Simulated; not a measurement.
# TmMnO3, PBE +U: a self-consistent calculation at fixed positions

Program: an electronic-structure code (development build), plane waves with its own PAW datasets. The cell is a known structure type with other elements put in, then strained and with its atoms displaced. It was generated, and needn't be a real material.

## Input

Lengths are in Å, energies in eV and positions fractional. Keys for the starting density, mixing and convergence are left out.

```yaml
crystal:
  lattice:
    - [3.772653, -0.038223, -0.016341]
    - [-0.038223, 3.705906, 0.014274]
    - [-0.016341, 0.014274, 3.657836]
  atoms:
    - { symbol: Tm, position: [0.004309, 0.045742, 0.006703], spin: 2.0 }
    - { symbol: Mn, position: [0.485522, 0.485155, 0.478605], spin: 4.5 }
    - { symbol: O, position: [0.010381, 0.494236, 0.439663] }
    - { symbol: O, position: [0.520949, 0.027529, 0.432073] }
    - { symbol: O, position: [0.495269, 0.486466, 0.996424] }
kpoints:
  mp_grid: { grid: [5, 5, 5], shift: [0.5, 0.0, 0.0] }
magnetization:
  spin_polarized: true
scf:
  occupations: { method: fermi_dirac, width: 0.0805 }
hamiltonian:
  pseudopotentials: { kind: paw }
  xc: pbe
  hubbard:
    projectors: all-electron-ortho-atomic
    sites:
      - { species: Mn, l: d, u_eff: 2.29 }
      - { species: Tm, l: f, u_eff: 3.63 }
    double_counting: amf
basis:
  ecutwfc: 420
```

## Result

- Free energy: -18518.3609 eV per cell, -3703.6722 eV per atom (its zero depends on the PAW datasets)
- Energy extrapolated to zero smearing: -18518.3280 eV per cell
- Valence electrons: 56
- k-points at the start of the run: 63
- Spin: collinear
- Total spin moment of the cell: about 4.0 μB

Electrons near each atom are the smooth valence density's integral over a sphere (radii in Å: Tm 1.40, Mn 1.40, O 0.95). The spheres may overlap, only waves up to 11 Å⁻¹ are summed, and the values aren't ionic charges. The spin moments are the program's own, from other spheres that don't overlap.

| Atom | Electrons | Spin moment, μB |
|---|---|---|
| Tm 1 | 20.79 | 1.69 |
| Mn 2 | 16.76 | 1.59 |
| O 3 | 5.80 | 0.07 |
| O 4 | 5.83 | 0.10 |
| O 5 | 5.83 | 0.11 |

Long-wave Fourier components of the smooth valence density, as the integral over the cell of the density times exp(-iG·r), in electrons:

| h k l | d, Å | Re | Im |
|---|---|---|---|
| 1 0 0 | 3.772 | 1.01 | -1.35 |
| 0 1 0 | 3.705 | 0.19 | -7.51 |
| 0 0 1 | 3.658 | 1.85 | -6.08 |
| 1 -1 0 | 2.671 | 19.5 | 3.77 |
| 1 0 -1 | 2.637 | 19.6 | -0.60 |
| 1 1 0 | 2.617 | 19.0 | -0.90 |
| 1 0 1 | 2.615 | 19.5 | 0.80 |
| 0 1 1 | 2.613 | 18.5 | -2.36 |
| 0 1 -1 | 2.593 | 19.6 | -3.15 |
| 1 -1 -1 | 2.169 | 13.4 | 1.69 |
| 1 -1 1 | 2.145 | 13.6 | 3.94 |
| 1 1 -1 | 2.129 | 12.7 | -6.94 |
| 1 1 1 | 2.127 | 13.6 | -4.80 |
| 2 0 0 | 1.886 | 26.0 | -0.25 |

This state isn't known to be the ground state. An open f shell has many self-consistent states, and a run often ends in a higher one.
